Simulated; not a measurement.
# Sc2Ge2O8, a composed functional: a self-consistent calculation at fixed positions

Program: an electronic-structure code (development build), plane waves with its own PAW datasets. The cell is a known structure type with other elements put in, then strained and with its atoms displaced. It was generated, and needn't be a real material.

## Input

Lengths are in Å, energies in eV and positions fractional. Keys for the starting density, mixing and convergence are left out.

```yaml
crystal:
  lattice:
    - [-3.281506, 3.274972, 2.883598]
    - [3.282772, -3.274158, 2.884111]
    - [3.279821, 3.272473, -2.882674]
  atoms:
    - { symbol: Sc, position: [0.889144, 0.150976, 0.751942] }
    - { symbol: Sc, position: [0.112808, 0.85988, 0.244994] }
    - { symbol: Ge, position: [0.638437, 0.39396, 0.249612] }
    - { symbol: Ge, position: [0.368353, 0.612539, 0.741706] }
    - { symbol: O, position: [0.275982, 0.213438, 0.060814] }
    - { symbol: O, position: [0.206262, 0.650267, 0.935724] }
    - { symbol: O, position: [0.622327, 0.198096, 0.406638] }
    - { symbol: O, position: [0.191367, 0.271605, 0.56412] }
    - { symbol: O, position: [0.741647, 0.803153, 0.924227] }
    - { symbol: O, position: [0.792068, 0.726471, 0.437193] }
    - { symbol: O, position: [0.35723, 0.780484, 0.571512] }
    - { symbol: O, position: [0.785793, 0.355065, 0.063068] }
kpoints:
  mp_grid: { grid: [4, 4, 4], shift: [0.5, 0.5, 0.0] }
magnetization:
  spin_polarized: false
scf:
  occupations: { method: fermi_dirac }
  lower_state_search: "off"
hamiltonian:
  pseudopotentials: { kind: paw }
  xc: { exchange: { rpw86: 0.74, pbe: 0.26 }, correlation: lyp }
basis:
  ecutwfc: 420
```

## Result

- Free energy: -17512.4783 eV per cell, -1459.3732 eV per atom (its zero depends on the PAW datasets)
- Energy extrapolated to zero smearing: -17512.2929 eV per cell
- Valence electrons: 98
- k-points at the start of the run: 32
- Spin: not polarised

Electrons near each atom are the smooth valence density's integral over a sphere (radii in Å: Sc 1.40, Ge 1.40, O 0.95). The spheres may overlap, only waves up to 11 Å⁻¹ are summed, and the values aren't ionic charges.

| Atom | Electrons |
|---|---|
| Sc 1 | 9.88 |
| Sc 2 | 9.86 |
| Ge 3 | 19.06 |
| Ge 4 | 18.59 |
| O 5 | 5.89 |
| O 6 | 5.94 |
| O 7 | 5.98 |
| O 8 | 6.07 |
| O 9 | 5.87 |
| O 10 | 6.07 |
| O 11 | 6.05 |
| O 12 | 6.07 |

Long-wave Fourier components of the smooth valence density, as its integral over the cell times exp(-iG·r), in electrons:

| h k l | d, Å | Re | Im |
|---|---|---|---|
| 1 -1 0 | 4.636 | 0.14 | 0.01 |
| 0 0 1 | 4.634 | 0.20 | -0.12 |
| 0 1 0 | 4.333 | -9.70 | 0.14 |
| 1 0 -1 | 4.331 | -8.67 | -0.13 |
| 1 0 0 | 4.329 | -4.89 | 0.09 |
| 0 1 -1 | 4.327 | 6.47 | -0.84 |
| 1 -1 -1 | 3.281 | 39.2 | -2.07 |
| 1 -1 1 | 3.274 | -40.6 | -1.24 |
| 1 1 -1 | 2.884 | 0.44 | 1.07 |
| 1 -2 0 | 2.615 | 10.9 | 0.00 |
| 2 -1 -1 | 2.615 | -13.7 | 0.28 |
| 0 1 1 | 2.615 | -11.7 | -0.98 |
| 1 0 -2 | 2.614 | 15.2 | -1.35 |
| 2 -1 0 | 2.612 | 16.1 | 0.89 |

This state isn't known to be the ground state.
